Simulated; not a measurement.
# Li3B8N8, r2SCAN: a self-consistent calculation at fixed positions

Program: an electronic-structure code (development build), plane waves with its own PAW datasets. The cell is a crystal's, with a point defect. It was generated, and needn't be a real material.

## Input

Lengths are in Å, energies in eV and positions fractional. Keys for the starting density, mixing and convergence are left out.

```yaml
crystal:
  lattice:
    - [5.227459, 0.013977, 0.009785]
    - [0.019321, 5.238526, 2.875662]
    - [0.010688, 0.005697, 5.740892]
  atoms:
    - { symbol: Li, position: [0.018309, 0.9701, 0.984826] }
    - { symbol: Li, position: [0.018027, 0.003467, 0.501732] }
    - { symbol: Li, position: [0.48065, 0.489888, 0.269825] }
    - { symbol: B, position: [0.394748, 0.859051, 0.049498] }
    - { symbol: B, position: [0.389873, 0.866446, 0.564532] }
    - { symbol: B, position: [0.149114, 0.378544, 0.276152] }
    - { symbol: B, position: [0.101512, 0.387614, 0.83262] }
    - { symbol: B, position: [0.61488, 0.135201, 0.412817] }
    - { symbol: B, position: [0.632923, 0.116474, 0.948096] }
    - { symbol: B, position: [0.900939, 0.639418, 0.190474] }
    - { symbol: B, position: [0.875196, 0.617933, 0.685754] }
    - { symbol: "N", position: [0.199484, 0.695673, 0.358907] }
    - { symbol: "N", position: [0.202846, 0.691231, 0.911568] }
    - { symbol: "N", position: [0.331962, 0.137171, 0.186164] }
    - { symbol: "N", position: [0.327303, 0.169152, 0.630518] }
    - { symbol: "N", position: [0.822482, 0.305073, 0.100498] }
    - { symbol: "N", position: [0.856591, 0.344776, 0.564959] }
    - { symbol: "N", position: [0.676923, 0.829998, 0.346094] }
    - { symbol: "N", position: [0.683991, 0.803543, 0.842063] }
kpoints:
  mp_grid: { grid: [4, 4, 4], shift: [0.0, 0.5, 0.0] }
magnetization:
  spin_polarized: false
scf:
  occupations: { method: fermi_dirac }
  lower_state_search: "off"
hamiltonian:
  pseudopotentials: { kind: paw }
  xc: r2scan
basis:
  ecutwfc: 500
```

## Result

- Free energy: -4913.4968 eV per cell, -258.6051 eV per atom (its zero depends on the PAW datasets)
- Energy extrapolated to zero smearing: -4913.3967 eV per cell
- Valence electrons: 73
- k-points at the start of the run: 32
- Spin: not polarised

Electrons near each atom are the smooth valence density's integral over a sphere (radii in Å: Li 1.40, B 1.15, N 1.02). The spheres may overlap, only waves up to 11 Å⁻¹ are summed, and the values aren't ionic charges.

| Atom | Electrons |
|---|---|
| Li 1 | 3.72 |
| Li 2 | 3.50 |
| Li 3 | 3.81 |
| B 4 | 2.71 |
| B 5 | 2.50 |
| B 6 | 2.56 |
| B 7 | 2.47 |
| B 8 | 2.59 |
| B 9 | 2.36 |
| B 10 | 2.53 |
| B 11 | 2.55 |
| N 12 | 4.64 |
| N 13 | 4.69 |
| N 14 | 4.64 |
| N 15 | 4.57 |
| N 16 | 4.63 |
| N 17 | 4.55 |
| N 18 | 4.61 |
| N 19 | 4.58 |

Long-wave Fourier components of the smooth valence density, as its integral over the cell times exp(-iG·r), in electrons:

| h k l | d, Å | Re | Im |
|---|---|---|---|
| 0 1 0 | 5.236 | 3.55 | 2.00 |
| 1 0 0 | 5.227 | 1.69 | -1.54 |
| 0 1 1 | 5.038 | -1.25 | 3.67 |
| 0 0 1 | 5.030 | -0.29 | -5.31 |
| 1 1 0 | 3.709 | -5.72 | -1.80 |
| 1 -1 0 | 3.689 | -7.48 | -0.20 |
| 1 1 1 | 3.638 | 4.02 | -1.33 |
| 1 0 1 | 3.626 | -0.69 | 2.73 |
| 1 0 -1 | 3.623 | 2.04 | -2.55 |
| 1 -1 -1 | 3.617 | -1.54 | 0.87 |
| 0 2 1 | 2.985 | -1.84 | -1.23 |
| 0 1 -1 | 2.980 | 0.88 | 1.23 |
| 0 1 2 | 2.870 | -11.1 | -1.97 |
| 0 2 0 | 2.618 | -8.60 | 0.42 |

This state isn't known to be the ground state.
